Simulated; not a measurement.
# W2Rh6, r2SCAN: a self-consistent calculation at fixed positions

Program: an electronic-structure code (development build), plane waves with its own PAW datasets. The cell is strained, with displaced atoms. It was generated, and needn't be a real material.

## Input

Lengths are in Å, energies in eV and positions fractional. Keys for the starting density, mixing and convergence are left out.

```yaml
crystal:
  lattice:
    - [5.535343, -0.014622, -0.205214]
    - [-2.780334, 4.91649, 0.072188]
    - [-0.163705, -0.02802, 4.400287]
  atoms:
    - { symbol: W, position: [0.384847, 0.704428, 0.251625] }
    - { symbol: W, position: [0.635085, 0.341946, 0.774894] }
    - { symbol: Rh, position: [0.831262, 0.638071, 0.237573] }
    - { symbol: Rh, position: [0.135022, 0.820514, 0.694112] }
    - { symbol: Rh, position: [0.335457, 0.146052, 0.243881] }
    - { symbol: Rh, position: [0.172611, 0.394708, 0.813158] }
    - { symbol: Rh, position: [0.833976, 0.166416, 0.287588] }
    - { symbol: Rh, position: [0.66422, 0.809475, 0.752926] }
kpoints:
  mp_grid: { grid: [4, 4, 4], shift: [0.0, 0.0, 0.0] }
magnetization:
  spin_polarized: false
scf:
  occupations: { method: fermi_dirac }
  lower_state_search: "off"
hamiltonian:
  pseudopotentials: { kind: paw }
  xc: r2scan
basis:
  ecutwfc: 500
```

## Result

- Free energy: -59286.2087 eV per cell, -7410.7761 eV per atom (its zero depends on the PAW datasets)
- Energy extrapolated to zero smearing: -59286.1055 eV per cell
- Valence electrons: 130
- k-points at the start of the run: 36
- Spin: not polarised

Electrons near each atom are the smooth valence density's integral over a sphere (radii in Å: W 1.40, Rh 1.40). The spheres may overlap, only waves up to 11 Å⁻¹ are summed, and the values aren't ionic charges.

| Atom | Electrons |
|---|---|
| W 1 | 12.53 |
| W 2 | 12.43 |
| Rh 3 | 16.62 |
| Rh 4 | 16.53 |
| Rh 5 | 16.48 |
| Rh 6 | 16.52 |
| Rh 7 | 16.39 |
| Rh 8 | 16.60 |

Long-wave Fourier components of the smooth valence density, as the integral over the cell of the density times exp(-iG·r), in electrons:

| h k l | d, Å | Re | Im |
|---|---|---|---|
| 0 1 0 | 4.909 | -2.28 | 5.87 |
| 1 -1 0 | 4.826 | 1.32 | -2.57 |
| 1 0 0 | 4.802 | 0.38 | 2.36 |
| 0 0 1 | 4.391 | 0.72 | -1.59 |
| 1 0 -1 | 3.361 | -8.82 | -3.42 |
| 1 -1 -1 | 3.347 | 10.4 | 0.11 |
| 0 1 -1 | 3.294 | 2.24 | 2.28 |
| 0 1 1 | 3.252 | -17.1 | -11.4 |
| 1 -1 1 | 3.157 | -2.52 | 6.33 |
| 1 0 1 | 3.132 | 3.72 | -0.10 |
| 1 -2 0 | 2.823 | -4.70 | -6.16 |
| 1 1 0 | 2.808 | -6.95 | -0.52 |
| 2 -1 0 | 2.762 | -7.85 | 1.48 |
| 0 2 0 | 2.454 | -24.8 | -1.44 |

This state isn't known to be the ground state.
